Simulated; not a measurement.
# ZnAgF3, BLYP: a self-consistent calculation at fixed positions

Program: an electronic-structure code (development build), plane waves with its own PAW datasets. The cell matches entry 4119063 of the Crystallography Open Database, at 1.006 times its volume per atom.

## Input

Lengths are in Å, energies in eV and positions fractional. Keys for the starting density, mixing and convergence are left out.

```yaml
crystal:
  lattice:
    - [3.89839, 0.0, 0.0]
    - [0.0, 3.89839, 0.0]
    - [0.0, 0.0, 3.89839]
  atoms:
    - { symbol: Zn, position: [0.5, 0.5, 0.5] }
    - { symbol: Ag, position: [0.0, 0.0, 0.0] }
    - { symbol: F, position: [0.5, 0.5, 0.0] }
    - { symbol: F, position: [0.0, 0.5, 0.5] }
    - { symbol: F, position: [0.5, 0.0, 0.5] }
kpoints:
  mp_grid: { grid: [5, 5, 5], shift: [0.0, 0.0, 0.0] }
magnetization:
  spin_polarized: false
scf:
  occupations: { method: fermi_dirac, width: 0.0272 }
  lower_state_search: "off"
hamiltonian:
  pseudopotentials: { kind: paw }
  xc: blyp
basis:
  ecutwfc: 420
```

## Result

- Free energy: -13366.9230 eV per cell, -2673.3846 eV per atom (its zero depends on the PAW datasets)
- Energy extrapolated to zero smearing: -13366.9230 eV per cell
- Valence electrons: 52
- k-points at the start of the run: 10
- Spin: not polarised

Electrons near each atom are the smooth valence density's integral over a sphere (radii in Å: Zn 1.40, Ag 1.40, F 0.96). The spheres may overlap, only waves up to 11 Å⁻¹ are summed, and the values aren't ionic charges.

| Atom | Electrons |
|---|---|
| Zn 1 | 12.20 |
| Ag 2 | 17.71 |
| F 3 | 6.75 |
| F 4 | 6.75 |
| F 5 | 6.75 |

Long-wave Fourier components of the smooth valence density, as its integral over the cell times exp(-iG·r), in electrons:

| h k l | d, Å | Re | Im |
|---|---|---|---|
| 0 0 1 | 3.898 | -0.82 | 0.00 |
| 0 1 0 | 3.898 | -0.82 | 0.00 |
| 1 0 0 | 3.898 | -0.82 | 0.00 |
| 0 1 1 | 2.757 | 14.7 | 0.00 |
| 0 1 -1 | 2.757 | 14.7 | 0.00 |
| 1 0 1 | 2.757 | 14.7 | 0.00 |
| 1 0 -1 | 2.757 | 14.7 | 0.00 |
| 1 1 0 | 2.757 | 14.7 | 0.00 |
| 1 -1 0 | 2.757 | 14.7 | 0.00 |
| 1 1 1 | 2.251 | 16.2 | 0.00 |
| 1 1 -1 | 2.251 | 16.2 | 0.00 |
| 1 -1 1 | 2.251 | 16.2 | 0.00 |
| 1 -1 -1 | 2.251 | 16.2 | 0.00 |
| 0 0 2 | 1.949 | 26.3 | 0.00 |

This state isn't known to be the ground state.
